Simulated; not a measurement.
# Pt2La, PBEsol: a self-consistent calculation at fixed positions

Program: an electronic-structure code (development build), plane waves with its own PAW datasets. The cell is a known structure type with other elements put in, at an estimated volume. It was generated, and needn't be a real material.

## Input

Lengths are in Å, energies in eV and positions fractional. Keys for the starting density, mixing and convergence are left out.

```yaml
crystal:
  lattice:
    - [0.0, 4.268473, 0.0]
    - [4.268473, 0.0, 0.0]
    - [2.134236, 2.134236, -5.100174]
  atoms:
    - { symbol: Pt, position: [0.75, 0.25, 0.5] }
    - { symbol: Pt, position: [0.25, 0.75, 0.5] }
    - { symbol: La, position: [0.0, 0.0, 0.0] }
kpoints:
  mp_grid: { grid: [5, 5, 4], shift: [0.5, 0.5, 0.0] }
magnetization:
  spin_polarized: false
scf:
  occupations: { method: fermi_dirac }
  lower_state_search: "off"
hamiltonian:
  pseudopotentials: { kind: paw }
  xc: pbesol
basis:
  ecutwfc: 420
```

## Result

- Free energy: -30929.2227 eV per cell, -10309.7409 eV per atom (its zero depends on the PAW datasets)
- Energy extrapolated to zero smearing: -30929.1750 eV per cell
- Valence electrons: 47
- k-points at the start of the run: 33
- Spin: not polarised

Electrons near each atom are the smooth valence density's integral over a sphere (radii in Å: Pt 1.40, La 1.40). The spheres may overlap, only waves up to 11 Å⁻¹ are summed, and the values aren't ionic charges.

| Atom | Electrons |
|---|---|
| Pt 1 | 16.69 |
| Pt 2 | 16.69 |
| La 3 | 8.06 |

Long-wave Fourier components of the smooth valence density, as its integral over the cell times exp(-iG·r), in electrons:

| h k l | d, Å | Re | Im |
|---|---|---|---|
| 0 0 1 | 5.100 | -22.9 | 0.00 |
| 0 1 1 | 3.938 | 5.75 | 0.00 |
| 1 0 1 | 3.938 | 5.75 | 0.00 |
| 0 1 0 | 3.938 | 5.75 | 0.00 |
| 1 0 0 | 3.938 | 5.75 | 0.00 |
| 1 1 1 | 3.018 | -17.6 | 0.00 |
| 1 -1 0 | 3.018 | -17.6 | 0.00 |
| 0 1 2 | 2.659 | 3.16 | 0.00 |
| 1 0 2 | 2.659 | 3.16 | 0.00 |
| 0 1 -1 | 2.659 | 3.16 | 0.00 |
| 1 0 -1 | 2.659 | 3.16 | 0.00 |
| 1 -1 1 | 2.598 | 21.6 | 0.00 |
| 1 -1 -1 | 2.598 | 21.6 | 0.00 |
| 1 1 0 | 2.598 | 21.6 | 0.00 |

This state isn't known to be the ground state.
